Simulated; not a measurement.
# GaZr4, r2SCAN: a self-consistent calculation at fixed positions

Program: an electronic-structure code (development build), plane waves with its own PAW datasets. The cell is a crystal's, with a point defect. It was generated, and needn't be a real material.

## Input

Lengths are in Å, energies in eV and positions fractional. Keys for the starting density, mixing and convergence are left out.

```yaml
crystal:
  lattice:
    - [-0.040221, -0.04195, 5.295258]
    - [3.34825, -3.400544, 2.648695]
    - [3.240722, 3.252795, -2.698319]
  atoms:
    - { symbol: Ga, position: [0.738434, 0.009548, 0.97965] }
    - { symbol: Zr, position: [0.646886, 0.501283, 0.817473] }
    - { symbol: Zr, position: [0.162471, 0.193244, 0.495593] }
    - { symbol: Zr, position: [0.346511, 0.484173, 0.21046] }
    - { symbol: Zr, position: [0.851251, 0.807099, 0.501547] }
kpoints:
  mp_grid: { grid: [5, 4, 4], shift: [0.5, 0.5, 0.0] }
magnetization:
  spin_polarized: false
scf:
  occupations: { method: fermi_dirac, width: 0.0366 }
  lower_state_search: "off"
hamiltonian:
  pseudopotentials: { kind: paw }
  xc: r2scan
basis:
  ecutwfc: 500
```

## Result

- Free energy: -20570.7264 eV per cell, -4114.1453 eV per atom (its zero depends on the PAW datasets)
- Energy extrapolated to zero smearing: -20570.7129 eV per cell
- Valence electrons: 61
- k-points at the start of the run: 40
- Spin: not polarised

Electrons near each atom are the smooth valence density's integral over a sphere (radii in Å: Ga 1.40, Zr 1.40). The spheres may overlap, only waves up to 11 Å⁻¹ are summed, and the values aren't ionic charges.

| Atom | Electrons |
|---|---|
| Ga 1 | 12.43 |
| Zr 2 | 10.02 |
| Zr 3 | 10.00 |
| Zr 4 | 9.99 |
| Zr 5 | 9.95 |

Long-wave Fourier components of the smooth valence density, as its integral over the cell times exp(-iG·r), in electrons:

| h k l | d, Å | Re | Im |
|---|---|---|---|
| 0 1 0 | 4.771 | -0.39 | -1.50 |
| 0 0 1 | 4.562 | -0.71 | 0.76 |
| 1 1 -1 | 4.164 | 1.05 | 8.59 |
| 1 0 -1 | 4.158 | 1.00 | 12.2 |
| 1 0 0 | 4.099 | -1.23 | 10.0 |
| 1 1 0 | 4.095 | -0.76 | 11.6 |
| 0 1 -1 | 3.303 | 1.58 | -2.25 |
| 0 1 1 | 3.292 | -0.05 | 0.85 |
| 2 1 -1 | 2.647 | 11.2 | 1.13 |
| 1 2 -1 | 2.623 | 17.2 | 8.96 |
| 1 -1 -1 | 2.618 | -14.7 | 8.41 |
| 1 -1 0 | 2.606 | 14.4 | 7.64 |
| 1 2 0 | 2.603 | -13.7 | 8.12 |
| 1 1 -2 | 2.567 | -12.5 | 6.13 |

This state isn't known to be the ground state.
